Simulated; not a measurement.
# Se4SnCdCu2, PBE: a self-consistent calculation at fixed positions

Program: an electronic-structure code (development build), plane waves with its own PAW datasets. The cell is disordered. It was generated, and needn't be a real material.

## Input

Lengths are in Å, energies in eV and positions fractional. Keys for the starting density, mixing and convergence are left out.

```yaml
crystal:
  lattice:
    - [6.20439, 0.396005, 0.7035]
    - [0.152731, 5.610878, -1.010283]
    - [-0.33912, -0.433534, 5.699987]
  atoms:
    - { symbol: Se, position: [0.773435, 0.220319, 0.881731] }
    - { symbol: Se, position: [0.589458, 0.052447, 0.433321] }
    - { symbol: Se, position: [0.383957, 0.859167, 0.014384] }
    - { symbol: Se, position: [0.970586, 0.244742, 0.333319] }
    - { symbol: Sn, position: [0.365177, 0.40188, 0.160007] }
    - { symbol: Cd, position: [0.766661, 0.685695, 0.671224] }
    - { symbol: Cu, position: [0.962793, 0.726358, 0.151745] }
    - { symbol: Cu, position: [0.176809, 0.934201, 0.600461] }
kpoints:
  mp_grid: { grid: [3, 4, 3], shift: [0.5, 0.0, 0.0] }
magnetization:
  spin_polarized: false
scf:
  occupations: { method: fermi_dirac }
  lower_state_search: "off"
hamiltonian:
  pseudopotentials: { kind: paw }
  xc: pbe
basis:
  ecutwfc: 420
```

## Result

- Free energy: -49403.2772 eV per cell, -6175.4097 eV per atom (its zero depends on the PAW datasets)
- Energy extrapolated to zero smearing: -49403.2171 eV per cell
- Valence electrons: 136
- k-points at the start of the run: 19
- Spin: not polarised

Electrons near each atom are the smooth valence density's integral over a sphere (radii in Å: Se 1.40, Sn 1.40, Cd 1.40, Cu 1.40). The spheres may overlap, only waves up to 11 Å⁻¹ are summed, and the values aren't ionic charges.

| Atom | Electrons |
|---|---|
| Se 1 | 14.78 |
| Se 2 | 14.78 |
| Se 3 | 14.81 |
| Se 4 | 14.79 |
| Sn 5 | 12.01 |
| Cd 6 | 18.56 |
| Cu 7 | 18.03 |
| Cu 8 | 18.00 |

Long-wave Fourier components of the smooth valence density, as its integral over the cell times exp(-iG·r), in electrons:

| h k l | d, Å | Re | Im |
|---|---|---|---|
| 1 0 0 | 6.227 | 12.4 | 12.1 |
| 0 0 1 | 5.528 | -1.60 | -7.88 |
| 0 1 0 | 5.499 | 22.3 | 12.0 |
| 0 1 -1 | 4.522 | -4.33 | -3.20 |
| 1 1 0 | 4.305 | 0.36 | -4.90 |
| 1 0 1 | 4.282 | -19.1 | -10.2 |
| 1 0 -1 | 4.001 | 7.39 | 1.92 |
| 1 -1 0 | 3.960 | -13.2 | -16.1 |
| 1 1 -1 | 3.682 | -12.4 | 1.87 |
| 1 -1 1 | 3.636 | 3.83 | 7.38 |
| 0 1 1 | 3.478 | -25.9 | 11.9 |
| 1 1 1 | 3.169 | 28.9 | 15.9 |
| 2 0 0 | 3.114 | -4.40 | 14.2 |
| 1 -1 -1 | 2.920 | -20.6 | 1.31 |

This state isn't known to be the ground state.
